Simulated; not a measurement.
# Sr2CuO2Cl2, r2SCAN with spin-orbit coupling: a self-consistent calculation at fixed positions

Program: an electronic-structure code (development build), plane waves with its own PAW datasets. The cell is strained, with displaced atoms. It was generated, and needn't be a real material.

## Input

Lengths are in Å, energies in eV and positions fractional. Keys for the starting density, mixing and convergence are left out.

```yaml
crystal:
  lattice:
    - [-0.010425, 4.110305, -0.106533]
    - [4.138756, -0.010425, 0.021497]
    - [2.021934, 2.259227, -7.850179]
  atoms:
    - { symbol: Sr, position: [0.41781, 0.390763, 0.211636] }
    - { symbol: Sr, position: [0.613546, 0.569122, 0.800513] }
    - { symbol: Cu, position: [0.029163, 0.976873, 0.012196], spin: 1, spin_axis: [0.24027, 0.26847, -0.93284] }
    - { symbol: O, position: [0.490768, 0.991527, 0.0023] }
    - { symbol: O, position: [0.013323, 0.52035, 0.001205] }
    - { symbol: Cl, position: [0.168809, 0.200105, 0.625562] }
    - { symbol: Cl, position: [0.808236, 0.754745, 0.377649] }
kpoints:
  mp_grid: { grid: [5, 5, 3], shift: [0.5, 0.5, 0.5] }
magnetization:
  noncollinear: true
  spin_orbit: true
scf:
  occupations: { method: fermi_dirac, width: 0.0225 }
hamiltonian:
  pseudopotentials: { kind: paw_fr }
  xc: r2scan
basis:
  ecutwfc: 500
```

## Result

- Free energy: -17045.2063 eV per cell, -2435.0295 eV per atom (its zero depends on the PAW datasets)
- Energy extrapolated to zero smearing: -17045.2040 eV per cell
- Valence electrons: 65
- k-points at the start of the run: 75
- Spin: spinor wavefunctions
- Total spin moment of the cell: about (0.1, 0.1, -0.3) μB

Electrons near each atom are the smooth valence density's integral over a sphere (radii in Å: Sr 1.40, Cu 1.40, O 0.95, Cl 1.28). The spheres may overlap, only waves up to 11 Å⁻¹ are summed, and the values aren't ionic charges. The spin moments are the program's own, under a smooth weight round each atom that overlaps its neighbours', so an atom can show some of a neighbour's spin and they needn't add up to the total.

| Atom | Electrons | Spin moment (x, y, z), μB |
|---|---|---|
| Sr 1 | 8.02 | 0.00, 0.00, 0.00 |
| Sr 2 | 8.03 | 0.00, 0.00, 0.00 |
| Cu 3 | 18.78 | 0.05, 0.06, -0.19 |
| O 4 | 5.67 | 0.01, 0.01, -0.04 |
| O 5 | 5.66 | 0.01, 0.01, -0.04 |
| Cl 6 | 6.25 | 0.00, 0.00, 0.00 |
| Cl 7 | 6.24 | 0.00, 0.00, 0.00 |

Long-wave Fourier components of the smooth valence density, as the integral over the cell of the density times exp(-iG·r), in electrons:

| h k l | d, Å | Re | Im |
|---|---|---|---|
| 0 0 1 | 7.799 | 25.3 | -1.58 |
| 1 0 1 | 4.023 | 9.23 | -3.32 |
| 0 1 0 | 4.011 | 7.22 | 2.20 |
| 0 1 1 | 3.990 | 12.5 | 1.95 |
| 1 0 0 | 3.920 | 9.91 | -2.38 |
| 0 0 2 | 3.900 | 16.1 | -1.89 |
| 1 0 2 | 3.308 | 10.8 | -6.69 |
| 0 1 -1 | 3.255 | 10.9 | 3.67 |
| 0 1 2 | 3.222 | 11.6 | -0.07 |
| 1 0 -1 | 3.143 | 10.7 | -3.05 |
| 1 -1 0 | 2.922 | 19.9 | -7.31 |
| 1 1 1 | 2.908 | 20.8 | 0.17 |
| 1 -1 1 | 2.777 | 1.43 | -5.94 |
| 1 1 2 | 2.752 | 3.04 | -2.79 |

This state isn't known to be the ground state.
